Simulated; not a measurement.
# LiBO4Cl, RPBE: a self-consistent calculation at fixed positions

Program: an electronic-structure code (development build), plane waves with its own PAW datasets. The cell is a crystal's, with a point defect. It was generated, and needn't be a real material.

## Input

Lengths are in Å, energies in eV and positions fractional. Keys for the starting density, mixing and convergence are left out.

```yaml
crystal:
  lattice:
    - [0.045119, 4.653618, -0.113239]
    - [4.500018, 0.045119, -0.080788]
    - [2.335093, 2.437008, -3.706324]
  atoms:
    - { symbol: Li, position: [0.488237, 0.524836, 0.978089] }
    - { symbol: B, position: [0.741051, 0.230294, 0.499577] }
    - { symbol: O, position: [0.281926, 0.407569, 0.735859] }
    - { symbol: O, position: [0.585695, 0.01049, 0.238377] }
    - { symbol: O, position: [0.992132, 0.817003, 0.774168] }
    - { symbol: O, position: [0.116003, 0.715135, 0.28731] }
    - { symbol: Cl, position: [0.030316, 0.987975, 0.002882] }
kpoints:
  mp_grid: { grid: [5, 5, 5], shift: [0.0, 0.5, 0.5] }
magnetization:
  spin_polarized: false
scf:
  occupations: { method: fermi_dirac }
  lower_state_search: "off"
hamiltonian:
  pseudopotentials: { kind: paw }
  xc: rpbe
basis:
  ecutwfc: 420
```

## Result

- Free energy: -3706.5544 eV per cell, -529.5078 eV per atom (its zero depends on the PAW datasets)
- Energy extrapolated to zero smearing: -3706.4915 eV per cell
- Valence electrons: 37
- k-points at the start of the run: 63
- Spin: not polarised

Electrons near each atom are the smooth valence density's integral over a sphere (radii in Å: Li 1.40, B 1.15, O 0.95, Cl 1.28). The spheres may overlap, only waves up to 11 Å⁻¹ are summed, and the values aren't ionic charges.

| Atom | Electrons |
|---|---|
| Li 1 | 2.80 |
| B 2 | 2.00 |
| O 3 | 5.61 |
| O 4 | 5.48 |
| O 5 | 5.55 |
| O 6 | 5.68 |
| Cl 7 | 7.57 |

Long-wave Fourier components of the smooth valence density, as its integral over the cell times exp(-iG·r), in electrons:

| h k l | d, Å | Re | Im |
|---|---|---|---|
| 1 0 1 | 3.995 | 5.93 | 3.14 |
| 0 1 1 | 3.876 | 5.76 | -4.35 |
| 1 0 0 | 3.824 | 5.30 | -4.61 |
| 0 1 0 | 3.758 | 4.08 | 5.32 |
| 0 0 1 | 3.604 | 3.94 | 0.30 |
| 1 1 1 | 3.263 | 1.61 | 0.50 |
| 1 -1 0 | 3.203 | 1.30 | -1.73 |
| 1 1 2 | 2.493 | 4.48 | -9.93 |
| 1 -1 1 | 2.404 | 4.97 | 10.2 |
| 1 -1 -1 | 2.384 | 4.50 | -11.0 |
| 1 1 0 | 2.351 | 3.05 | 11.7 |
| 2 0 1 | 2.324 | -3.50 | -1.63 |
| 0 2 1 | 2.249 | -3.17 | -0.63 |
| 1 0 2 | 2.178 | -1.17 | 5.65 |

This state isn't known to be the ground state.
